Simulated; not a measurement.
# Pb2Ge2S8Li4, a composed functional: a self-consistent calculation at fixed positions

Program: an electronic-structure code (development build), plane waves with its own PAW datasets. The cell is a slab in vacuum. It was generated, and needn't be a real material.

## Input

Lengths are in Å, energies in eV and positions fractional. Keys for the starting density, mixing and convergence are left out.

```yaml
crystal:
  lattice:
    - [6.055074, 0.0, 0.0]
    - [-1.111986, -6.066969, 0.0]
    - [0.0, 0.0, 24.65477814]
  atoms:
    - { symbol: Pb, position: [0.603866, 0.596271, 0.46141289] }
    - { symbol: Pb, position: [0.124366, 0.143012, 0.64821667] }
    - { symbol: Ge, position: [0.109727, 0.103579, 0.45596663] }
    - { symbol: Ge, position: [0.637374, 0.638048, 0.64687705] }
    - { symbol: S, position: [0.281772, 0.255316, 0.38659992] }
    - { symbol: S, position: [0.75119, 0.749041, 0.57762465] }
    - { symbol: S, position: [0.729961, 0.140072, 0.46234113] }
    - { symbol: S, position: [0.263303, 0.669095, 0.65320324] }
    - { symbol: S, position: [0.745449, 0.777258, 0.34476076] }
    - { symbol: S, position: [0.289008, 0.28949, 0.54597599] }
    - { symbol: S, position: [0.130894, 0.717615, 0.46314297] }
    - { symbol: S, position: [0.652672, 0.28084, 0.65523924] }
    - { symbol: Li, position: [0.092726, 0.628929, 0.367693] }
    - { symbol: Li, position: [0.596697, 0.132051, 0.56385404] }
    - { symbol: Li, position: [0.61702, 0.107014, 0.3769931] }
    - { symbol: Li, position: [0.132035, 0.609042, 0.55231908] }
kpoints:
  mp_grid: { grid: [3, 3, 1], shift: [0.0, 0.0, 0.0] }
magnetization:
  spin_polarized: false
scf:
  occupations: { method: fermi_dirac, width: 0.0565 }
  lower_state_search: "off"
hamiltonian:
  pseudopotentials: { kind: paw }
  xc: { exchange: b88, correlation: pbe }
efield:
  axis: 3
  dipole_correction: true
basis:
  ecutwfc: 420
```

## Result

- Free energy: -40582.4880 eV per cell, -2536.4055 eV per atom (its zero depends on the PAW datasets)
- Energy extrapolated to zero smearing: -40582.4521 eV per cell
- Valence electrons: 116
- k-points at the start of the run: 5
- Spin: not polarised

Electrons near each atom are the smooth valence density's integral over a sphere (radii in Å: Pb 1.40, Ge 1.40, S 1.32, Li 1.40). The spheres may overlap, only waves up to 11 Å⁻¹ are summed, and the values aren't ionic charges.

| Atom | Electrons |
|---|---|
| Pb 1 | 11.77 |
| Pb 2 | 11.77 |
| Ge 3 | 12.98 |
| Ge 4 | 13.48 |
| S 5 | 5.37 |
| S 6 | 5.62 |
| S 7 | 5.30 |
| S 8 | 5.22 |
| S 9 | 5.09 |
| S 10 | 5.27 |
| S 11 | 5.29 |
| S 12 | 5.29 |
| Li 13 | 2.53 |
| Li 14 | 2.78 |
| Li 15 | 2.91 |
| Li 16 | 2.85 |

Long-wave Fourier components of the smooth valence density, as its integral over the cell times exp(-iG·r), in electrons:

| h k l | d, Å | Re | Im |
|---|---|---|---|
| 0 0 1 | 24.655 | -90.0 | 15.6 |
| 0 0 2 | 12.327 | 32.7 | -13.0 |
| 0 0 3 | 8.218 | 13.7 | -8.50 |
| 0 0 4 | 6.164 | -22.3 | 31.9 |
| 0 1 0 | 6.067 | -2.29 | 0.21 |
| 1 0 0 | 5.956 | -2.53 | 1.11 |
| 0 1 1 | 5.891 | 1.31 | -4.44 |
| 0 1 -1 | 5.891 | 0.64 | 6.50 |
| 1 0 1 | 5.789 | 0.88 | -3.23 |
| 1 0 -1 | 5.789 | 1.14 | 4.16 |
| 0 1 2 | 5.443 | 3.39 | 3.89 |
| 0 1 -2 | 5.443 | 0.09 | -10.6 |
| 1 0 2 | 5.363 | 4.08 | 1.55 |
| 1 0 -2 | 5.363 | 0.36 | -8.64 |

This state isn't known to be the ground state.
